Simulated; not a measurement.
# MgSbCu, a composed functional: a self-consistent calculation at fixed positions

Program: an electronic-structure code (development build), plane waves with its own PAW datasets. The cell is a crystal's, with a point defect. It was generated, and needn't be a real material.

## Input

Lengths are in Å, energies in eV and positions fractional. Keys for the starting density, mixing and convergence are left out.

```yaml
crystal:
  lattice:
    - [0.006437, 3.108854, 3.156716]
    - [3.113363, 0.018779, 3.144373]
    - [3.075331, 3.05848, 0.056811]
  atoms:
    - { symbol: Mg, position: [0.03195, 0.928079, 0.99846] }
    - { symbol: Sb, position: [0.468602, 0.533821, 0.502562] }
    - { symbol: Cu, position: [0.249628, 0.32791, 0.197367] }
kpoints:
  mp_grid: { grid: [5, 5, 5], shift: [0.0, 0.5, 0.5] }
magnetization:
  spin_polarized: false
scf:
  occupations: { method: fermi_dirac }
  lower_state_search: "off"
hamiltonian:
  pseudopotentials: { kind: paw }
  xc: { exchange: { rpbe: 0.38, rpw86: 0.62 }, correlation: pbe }
basis:
  ecutwfc: 420
```

## Result

- Free energy: -15094.5951 eV per cell, -5031.5317 eV per atom (its zero depends on the PAW datasets)
- Energy extrapolated to zero smearing: -15094.5889 eV per cell
- Valence electrons: 44
- k-points at the start of the run: 63
- Spin: not polarised

Electrons near each atom are the smooth valence density's integral over a sphere (radii in Å: Mg 1.40, Sb 1.40, Cu 1.40). The spheres may overlap, only waves up to 11 Å⁻¹ are summed, and the values aren't ionic charges.

| Atom | Electrons |
|---|---|
| Mg 1 | 9.17 |
| Sb 2 | 13.26 |
| Cu 3 | 18.83 |

Long-wave Fourier components of the smooth valence density, as the integral over the cell of the density times exp(-iG·r), in electrons:

| h k l | d, Å | Re | Im |
|---|---|---|---|
| 1 1 1 | 3.606 | -0.39 | 17.8 |
| 1 0 0 | 3.596 | -2.49 | -19.2 |
| 0 1 0 | 3.577 | -10.5 | -8.28 |
| 0 0 1 | 3.519 | 2.57 | -14.5 |
| 1 1 0 | 3.121 | 3.06 | 8.64 |
| 0 1 1 | 3.091 | 0.68 | 3.52 |
| 1 0 1 | 3.074 | 2.01 | -4.59 |
| 2 1 1 | 2.215 | 24.7 | -0.44 |
| 1 2 1 | 2.212 | 20.7 | -4.96 |
| 1 -1 0 | 2.191 | 21.4 | 4.63 |
| 1 0 -1 | 2.180 | 23.7 | -3.84 |
| 1 1 2 | 2.168 | 24.0 | 3.42 |
| 0 1 -1 | 2.166 | 19.8 | -7.48 |
| 2 2 1 | 1.895 | -7.14 | -5.63 |

This state isn't known to be the ground state.
